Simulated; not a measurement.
# Bi2LaNi2, PBEsol: a self-consistent calculation at fixed positions

Program: an electronic-structure code (development build), plane waves with its own PAW datasets. The cell is a known structure type with other elements put in, then strained and with its atoms displaced. It was generated, and needn't be a real material.

## Input

Lengths are in Å, energies in eV and positions fractional. Keys for the starting density, mixing and convergence are left out.

```yaml
crystal:
  lattice:
    - [-0.007477, 4.459376, 0.016859]
    - [4.49277, -0.007477, -0.059993]
    - [2.310677, 2.206832, -5.205102]
  atoms:
    - { symbol: Bi, position: [0.339792, 0.399549, 0.245414] }
    - { symbol: Bi, position: [0.5988, 0.595621, 0.781216] }
    - { symbol: La, position: [0.01743, 0.024356, 0.976729] }
    - { symbol: Ni, position: [0.767468, 0.24504, 0.466204] }
    - { symbol: Ni, position: [0.222441, 0.706771, 0.493176] }
kpoints:
  mp_grid: { grid: [5, 5, 4], shift: [0.0, 0.0, 0.5] }
magnetization:
  spin_polarized: false
scf:
  occupations: { method: gaussian, width: 0.1899 }
  lower_state_search: "off"
hamiltonian:
  pseudopotentials: { kind: paw }
  xc: pbesol
basis:
  ecutwfc: 420
```

## Result

- Free energy: -42254.4207 eV per cell, -8450.8841 eV per atom (its zero depends on the PAW datasets)
- Energy extrapolated to zero smearing: -42254.4034 eV per cell
- Valence electrons: 77
- k-points at the start of the run: 50
- Spin: not polarised

Electrons near each atom are the smooth valence density's integral over a sphere (radii in Å: Bi 1.40, La 1.40, Ni 1.38). The spheres may overlap, only waves up to 11 Å⁻¹ are summed, and the values aren't ionic charges.

| Atom | Electrons |
|---|---|
| Bi 1 | 13.40 |
| Bi 2 | 13.29 |
| La 3 | 8.25 |
| Ni 4 | 17.69 |
| Ni 5 | 17.72 |

Long-wave Fourier components of the smooth valence density, as its integral over the cell times exp(-iG·r), in electrons:

| h k l | d, Å | Re | Im |
|---|---|---|---|
| 0 0 1 | 5.182 | -22.2 | -3.26 |
| 0 1 1 | 4.162 | -6.60 | 1.18 |
| 1 0 0 | 4.107 | -3.51 | -3.26 |
| 1 0 1 | 4.085 | -12.0 | -1.88 |
| 0 1 0 | 4.082 | -14.5 | -1.75 |
| 1 -1 0 | 3.170 | -7.38 | 6.47 |
| 1 1 1 | 3.159 | -5.44 | -6.90 |
| 0 1 2 | 2.774 | 14.1 | -0.45 |
| 1 0 -1 | 2.741 | 6.19 | 2.22 |
| 1 -1 -1 | 2.733 | 27.2 | -7.05 |
| 1 0 2 | 2.721 | 9.65 | 0.56 |
| 1 1 2 | 2.714 | 27.8 | 11.1 |
| 0 1 -1 | 2.704 | 15.1 | -0.16 |
| 1 1 0 | 2.682 | 29.4 | 4.10 |

This state isn't known to be the ground state.
